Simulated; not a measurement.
# Co8B8Ho4, PBE: a self-consistent calculation at fixed positions

Program: an electronic-structure code (development build), plane waves with its own PAW datasets. The cell is a slab in vacuum. It was generated, and needn't be a real material.

## Input

Lengths are in Å, energies in eV and positions fractional. Keys for the starting density, mixing and convergence are left out.

```yaml
crystal:
  lattice:
    - [3.562198, 0.0, 0.0]
    - [0.022776, 3.560561, 0.0]
    - [0.0, 0.0, 25.371408]
  atoms:
    - { symbol: Co, position: [0.844072, 0.664723, 0.022372] }
    - { symbol: Co, position: [0.345393, 0.205046, 0.191379] }
    - { symbol: Co, position: [0.796187, 0.658296, 0.38856] }
    - { symbol: Co, position: [0.26939, 0.259326, 0.55678] }
    - { symbol: Co, position: [0.329831, 0.138602, 0.024672] }
    - { symbol: Co, position: [0.764103, 0.628209, 0.201505] }
    - { symbol: Co, position: [0.321811, 0.250963, 0.381036] }
    - { symbol: Co, position: [0.870702, 0.649641, 0.562106] }
    - { symbol: B, position: [0.776964, 0.261801, 0.157241] }
    - { symbol: B, position: [0.400489, 0.755978, 0.331494] }
    - { symbol: B, position: [0.883952, 0.148843, 0.511] }
    - { symbol: B, position: [0.368127, 0.720228, 0.689968] }
    - { symbol: B, position: [0.817824, 0.253443, 0.067994] }
    - { symbol: B, position: [0.335477, 0.712427, 0.249951] }
    - { symbol: B, position: [0.830078, 0.259857, 0.440212] }
    - { symbol: B, position: [0.347025, 0.76498, 0.603556] }
    - { symbol: Ho, position: [0.34968, 0.73944, 0.109986] }
    - { symbol: Ho, position: [0.867241, 0.259869, 0.2937] }
    - { symbol: Ho, position: [0.390324, 0.746111, 0.477141] }
    - { symbol: Ho, position: [0.804351, 0.18382, 0.642585] }
kpoints:
  mp_grid: { grid: [5, 5, 1], shift: [0.5, 0.5, 0.0] }
magnetization:
  spin_polarized: false
scf:
  occupations: { method: fermi_dirac }
  lower_state_search: "off"
hamiltonian:
  pseudopotentials: { kind: paw }
  xc: pbe
basis:
  ecutwfc: 420
```

## Result

- Free energy: -87520.8498 eV per cell, -4376.0425 eV per atom (its zero depends on the PAW datasets)
- Energy extrapolated to zero smearing: -87519.4345 eV per cell
- Valence electrons: 244
- k-points at the start of the run: 13
- Spin: not polarised

Electrons near each atom are the smooth valence density's integral over a sphere (radii in Å: Co 1.39, B 1.15, Ho 1.40). The spheres may overlap, only waves up to 11 Å⁻¹ are summed, and the values aren't ionic charges.

| Atom | Electrons |
|---|---|
| Co 1 | 16.83 |
| Co 2 | 17.49 |
| Co 3 | 17.20 |
| Co 4 | 17.78 |
| Co 5 | 16.77 |
| Co 6 | 17.61 |
| Co 7 | 17.01 |
| Co 8 | 17.65 |
| B 9 | 3.51 |
| B 10 | 2.78 |
| B 11 | 3.16 |
| B 12 | 2.20 |
| B 13 | 2.95 |
| B 14 | 2.78 |
| B 15 | 2.94 |
| B 16 | 2.89 |
| Ho 17 | 19.23 |
| Ho 18 | 19.15 |
| Ho 19 | 19.31 |
| Ho 20 | 19.15 |

Long-wave Fourier components of the smooth valence density, as its integral over the cell times exp(-iG·r), in electrons:

| h k l | d, Å | Re | Im |
|---|---|---|---|
| 0 0 1 | 25.371 | -41.7 | -72.6 |
| 0 0 2 | 12.686 | 35.9 | -49.0 |
| 0 0 3 | 8.457 | 11.3 | 1.47 |
| 0 0 4 | 6.343 | -5.11 | -16.1 |
| 0 0 5 | 5.074 | 41.2 | -3.50 |
| 0 0 6 | 4.229 | 16.1 | -41.3 |
| 0 0 7 | 3.624 | 1.71 | -8.37 |
| 1 0 0 | 3.562 | -6.49 | 3.30 |
| 0 1 0 | 3.561 | -16.2 | -5.33 |
| 1 0 1 | 3.527 | -11.7 | 3.70 |
| 1 0 -1 | 3.527 | -3.71 | -19.7 |
| 0 1 1 | 3.526 | 10.8 | 23.7 |
| 0 1 -1 | 3.526 | 7.32 | -3.07 |
| 1 0 2 | 3.429 | -10.2 | -21.3 |

This state isn't known to be the ground state.
